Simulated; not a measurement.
# Ba4Cd4Ge5P, a composed functional: a self-consistent calculation at fixed positions

Program: an electronic-structure code (development build), plane waves with its own PAW datasets. The cell is a crystal's, with a point defect. It was generated, and needn't be a real material.

## Input

Lengths are in Å, energies in eV and positions fractional. Keys for the starting density, mixing and convergence are left out.

```yaml
crystal:
  lattice:
    - [0.114103, 4.448764, -0.020144]
    - [8.584956, -2.008736, 0.071813]
    - [-1.021669, 2.24453, -9.960057]
  atoms:
    - { symbol: Ba, position: [0.250926, 0.861842, 0.329556] }
    - { symbol: Ba, position: [0.701119, 0.126128, 0.676639] }
    - { symbol: Ba, position: [0.386624, 0.734467, 0.94127] }
    - { symbol: Ba, position: [0.613874, 0.271724, 0.051591] }
    - { symbol: Cd, position: [0.023592, 0.752696, 0.684003] }
    - { symbol: Cd, position: [0.947469, 0.226619, 0.308139] }
    - { symbol: Cd, position: [0.422216, 0.477596, 0.65336] }
    - { symbol: Cd, position: [0.603965, 0.535252, 0.340279] }
    - { symbol: Ge, position: [0.043392, 0.014619, 0.880731] }
    - { symbol: Ge, position: [0.921767, 0.971506, 0.118342] }
    - { symbol: Ge, position: [0.17825, 0.518408, 0.189098] }
    - { symbol: Ge, position: [0.839081, 0.50404, 0.808186] }
    - { symbol: Ge, position: [0.3782, 0.226175, 0.467008] }
    - { symbol: P, position: [0.62933, 0.767929, 0.539642] }
kpoints:
  mp_grid: { grid: [4, 2, 2], shift: [0.5, 0.5, 0.5] }
magnetization:
  spin_polarized: false
scf:
  occupations: { method: fermi_dirac }
  lower_state_search: "off"
hamiltonian:
  pseudopotentials: { kind: paw }
  xc: { exchange: { pbe: 0.3, rpw86: 0.7 }, correlation: vwn5 }
total_charge: 2
basis:
  ecutwfc: 420
```

## Result

- Free energy: -80152.8293 eV per cell, -5725.2021 eV per atom (its zero depends on the PAW datasets)
- Energy extrapolated to zero smearing: -80152.6637 eV per cell
- Valence electrons: 193
- k-points at the start of the run: 8
- Spin: not polarised

Electrons near each atom are the smooth valence density's integral over a sphere (radii in Å: Ba 1.40, Cd 1.40, Ge 1.40, P 1.39). The spheres may overlap, only waves up to 11 Å⁻¹ are summed, and the values aren't ionic charges.

| Atom | Electrons |
|---|---|
| Ba 1 | 7.42 |
| Ba 2 | 7.41 |
| Ba 3 | 7.42 |
| Ba 4 | 7.39 |
| Cd 5 | 18.84 |
| Cd 6 | 18.79 |
| Cd 7 | 18.81 |
| Cd 8 | 18.79 |
| Ge 9 | 12.95 |
| Ge 10 | 12.92 |
| Ge 11 | 12.88 |
| Ge 12 | 12.94 |
| Ge 13 | 12.85 |
| P 14 | 4.45 |

Long-wave Fourier components of the smooth valence density, as its integral over the cell times exp(-iG·r), in electrons:

| h k l | d, Å | Re | Im |
|---|---|---|---|
| 0 0 1 | 9.942 | -15.4 | -1.75 |
| 0 1 0 | 8.576 | -22.3 | -3.47 |
| 0 1 -1 | 6.899 | 42.8 | 9.63 |
| 0 1 1 | 6.153 | -4.04 | 6.05 |
| 0 0 2 | 4.971 | -36.4 | 1.91 |
| 0 1 -2 | 4.533 | 12.7 | -11.8 |
| 0 2 0 | 4.288 | 17.3 | -10.2 |
| 1 0 0 | 4.274 | 15.9 | 0.93 |
| 1 0 1 | 4.238 | 25.1 | 6.07 |
| 1 -1 1 | 4.188 | 17.5 | 9.34 |
| 1 -1 0 | 4.124 | 28.1 | -8.12 |
| 0 2 -1 | 4.114 | 26.2 | 2.83 |
| 0 1 2 | 4.101 | 38.5 | -5.56 |
| 0 2 1 | 3.782 | 20.2 | 8.20 |

This state isn't known to be the ground state.
